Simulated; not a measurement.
# Au6Te12Al2S8P2, r2SCAN: a self-consistent calculation at fixed positions

Program: an electronic-structure code (development build), plane waves with its own PAW datasets. The cell is a stack of two films. It was generated, and needn't be a real material.

## Input

Lengths are in Å, energies in eV and positions fractional. Keys for the starting density, mixing and convergence are left out.

```yaml
crystal:
  lattice:
    - [9.822818, -0.077801, 0.02331]
    - [-0.0398, 5.252132, 0.019078]
    - [0.03435, 0.052807, 14.559001]
  atoms:
    - { symbol: Au, position: [0.695551, 0.111567, 0.018076] }
    - { symbol: Au, position: [0.334451, 0.083337, 0.12305] }
    - { symbol: Au, position: [0.963287, 0.129879, 0.216191] }
    - { symbol: Au, position: [0.618291, 0.028741, 0.31381] }
    - { symbol: Au, position: [0.233889, 0.107827, 0.417512] }
    - { symbol: Au, position: [0.888276, 0.090019, 0.50848] }
    - { symbol: Te, position: [0.12652, 0.798704, 0.071545] }
    - { symbol: Te, position: [0.777248, 0.84282, 0.19102] }
    - { symbol: Te, position: [0.42795, 0.821796, 0.280067] }
    - { symbol: Te, position: [0.047841, 0.811855, 0.389131] }
    - { symbol: Te, position: [0.682738, 0.820971, 0.493094] }
    - { symbol: Te, position: [0.350813, 0.784949, 0.60219] }
    - { symbol: Te, position: [0.883006, 0.359776, 0.052524] }
    - { symbol: Te, position: [0.542249, 0.3459, 0.145293] }
    - { symbol: Te, position: [0.173082, 0.385427, 0.248092] }
    - { symbol: Te, position: [0.824829, 0.395356, 0.363154] }
    - { symbol: Te, position: [0.443552, 0.420356, 0.449044] }
    - { symbol: Te, position: [0.073154, 0.377292, 0.556886] }
    - { symbol: Al, position: [0.30622, 0.040595, 0.757153] }
    - { symbol: S, position: [0.965922, 0.729515, 0.852663] }
    - { symbol: S, position: [0.96043, 0.298303, 0.673312] }
    - { symbol: S, position: [0.690635, 0.702751, 0.674041] }
    - { symbol: S, position: [0.675375, 0.355597, 0.839987] }
    - { symbol: Al, position: [0.830426, 0.473347, 0.728699] }
    - { symbol: S, position: [0.420153, 0.229542, 0.684831] }
    - { symbol: S, position: [0.466979, 0.759809, 0.851549] }
    - { symbol: S, position: [0.182528, 0.235479, 0.820277] }
    - { symbol: S, position: [0.185224, 0.732302, 0.702868] }
    - { symbol: P, position: [0.82405, 0.538383, 0.93543] }
    - { symbol: P, position: [0.316872, 0.50763, 0.763334] }
kpoints:
  mp_grid: { grid: [2, 4, 2], shift: [0.5, 0.5, 0.5] }
magnetization:
  spin_polarized: false
scf:
  occupations: { method: fermi_dirac }
  lower_state_search: "off"
hamiltonian:
  pseudopotentials: { kind: paw }
  xc: r2scan
basis:
  ecutwfc: 500
```

## Result

- Free energy: -172746.3965 eV per cell, -5758.2132 eV per atom (its zero depends on the PAW datasets)
- Energy extrapolated to zero smearing: -172746.1995 eV per cell
- Valence electrons: 370
- k-points at the start of the run: 8
- Spin: not polarised

Electrons near each atom are the smooth valence density's integral over a sphere (radii in Å: Au 1.40, Te 1.40, Al 1.40, S 1.32, P 1.39). The spheres may overlap, only waves up to 11 Å⁻¹ are summed, and the values aren't ionic charges.

| Atom | Electrons |
|---|---|
| Au 1 | 18.03 |
| Au 2 | 17.97 |
| Au 3 | 18.17 |
| Au 4 | 18.27 |
| Au 5 | 18.02 |
| Au 6 | 18.17 |
| Te 7 | 14.01 |
| Te 8 | 14.27 |
| Te 9 | 14.35 |
| Te 10 | 14.19 |
| Te 11 | 14.11 |
| Te 12 | 14.35 |
| Te 13 | 14.74 |
| Te 14 | 14.16 |
| Te 15 | 14.08 |
| Te 16 | 14.03 |
| Te 17 | 14.04 |
| Te 18 | 14.57 |
| Al 19 | 4.18 |
| S 20 | 5.37 |
| S 21 | 6.08 |
| S 22 | 5.40 |
| S 23 | 5.32 |
| Al 24 | 3.44 |
| S 25 | 5.78 |
| S 26 | 5.14 |
| S 27 | 5.74 |
| S 28 | 5.97 |
| P 29 | 5.32 |
| P 30 | 5.45 |

Long-wave Fourier components of the smooth valence density, as its integral over the cell times exp(-iG·r), in electrons:

| h k l | d, Å | Re | Im |
|---|---|---|---|
| 0 0 1 | 14.559 | -36.8 | -87.8 |
| 1 0 0 | 9.822 | 14.3 | 6.85 |
| 1 0 1 | 8.160 | 7.59 | 17.4 |
| 1 0 -1 | 8.124 | -17.1 | 20.1 |
| 0 0 2 | 7.279 | 7.14 | -19.6 |
| 1 0 2 | 5.862 | 5.07 | 18.2 |
| 1 0 -2 | 5.835 | 27.8 | 23.0 |
| 0 1 0 | 5.252 | 40.2 | -31.2 |
| 0 1 1 | 4.952 | -24.6 | -50.9 |
| 0 1 -1 | 4.928 | 20.3 | 27.6 |
| 2 0 0 | 4.911 | -12.1 | 12.6 |
| 0 0 3 | 4.853 | -17.6 | -23.3 |
| 1 -1 0 | 4.661 | -17.5 | 21.3 |
| 2 0 1 | 4.660 | -15.7 | -12.8 |

This state isn't known to be the ground state.
